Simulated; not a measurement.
# Co4Sn4Dy4, PBE: a self-consistent calculation at fixed positions

Program: an electronic-structure code (development build), plane waves with its own PAW datasets. The cell matches entry 1527131 of the Crystallography Open Database, at 0.984 times its volume per atom.

## Input

Lengths are in Å, energies in eV and positions fractional. Keys for the starting density, mixing and convergence are left out.

```yaml
crystal:
  lattice:
    - [7.11806, 0.0, 0.0]
    - [0.0, 4.521898, 0.0]
    - [0.0, 0.0, 7.434374]
  atoms:
    - { symbol: Co, position: [0.161, 0.25, 0.561] }
    - { symbol: Co, position: [0.339, 0.75, 0.061] }
    - { symbol: Co, position: [0.661, 0.25, 0.939] }
    - { symbol: Co, position: [0.839, 0.75, 0.439] }
    - { symbol: Sn, position: [0.83, 0.25, 0.574] }
    - { symbol: Sn, position: [0.67, 0.75, 0.074] }
    - { symbol: Sn, position: [0.33, 0.25, 0.926] }
    - { symbol: Sn, position: [0.17, 0.75, 0.426] }
    - { symbol: Dy, position: [0.026, 0.25, 0.206] }
    - { symbol: Dy, position: [0.474, 0.75, 0.706] }
    - { symbol: Dy, position: [0.526, 0.25, 0.294] }
    - { symbol: Dy, position: [0.974, 0.75, 0.794] }
kpoints:
  mp_grid: { grid: [3, 4, 3], shift: [0.0, 0.5, 0.0] }
magnetization:
  spin_polarized: false
scf:
  occupations: { method: fermi_dirac }
  lower_state_search: "off"
hamiltonian:
  pseudopotentials: { kind: paw }
  xc: pbe
basis:
  ecutwfc: 420
```

## Result

- Free energy: -87010.9081 eV per cell, -7250.9090 eV per atom (its zero depends on the PAW datasets)
- Energy extrapolated to zero smearing: -87009.3207 eV per cell
- Valence electrons: 204
- k-points at the start of the run: 8
- Spin: not polarised

Electrons near each atom are the smooth valence density's integral over a sphere (radii in Å: Co 1.39, Sn 1.40, Dy 1.40). The spheres may overlap, only waves up to 11 Å⁻¹ are summed, and the values aren't ionic charges.

| Atom | Electrons |
|---|---|
| Co 1 | 16.86 |
| Co 2 | 16.86 |
| Co 3 | 16.86 |
| Co 4 | 16.86 |
| Sn 5 | 12.67 |
| Sn 6 | 12.67 |
| Sn 7 | 12.67 |
| Sn 8 | 12.67 |
| Dy 9 | 17.99 |
| Dy 10 | 17.99 |
| Dy 11 | 17.99 |
| Dy 12 | 17.99 |

Long-wave Fourier components of the smooth valence density, as its integral over the cell times exp(-iG·r), in electrons:

| h k l | d, Å | Re | Im |
|---|---|---|---|
| 1 0 1 | 5.141 | -31.8 | 0.00 |
| 1 0 -1 | 5.141 | -31.8 | 0.00 |
| 0 1 1 | 3.863 | -18.1 | 0.00 |
| 0 1 -1 | 3.863 | 18.1 | 0.00 |
| 0 0 2 | 3.717 | 13.7 | 0.00 |
| 2 0 0 | 3.559 | 9.45 | 0.00 |
| 1 1 1 | 3.396 | 11.5 | 0.00 |
| 1 1 -1 | 3.396 | 11.5 | 0.00 |
| 1 -1 1 | 3.396 | -11.5 | 0.00 |
| 1 -1 -1 | 3.396 | -11.5 | 0.00 |
| 1 0 2 | 3.295 | -10.9 | 0.00 |
| 1 0 -2 | 3.295 | 10.9 | 0.00 |
| 2 0 1 | 3.210 | -12.0 | 0.00 |
| 2 0 -1 | 3.210 | 12.0 | 0.00 |

This state isn't known to be the ground state.
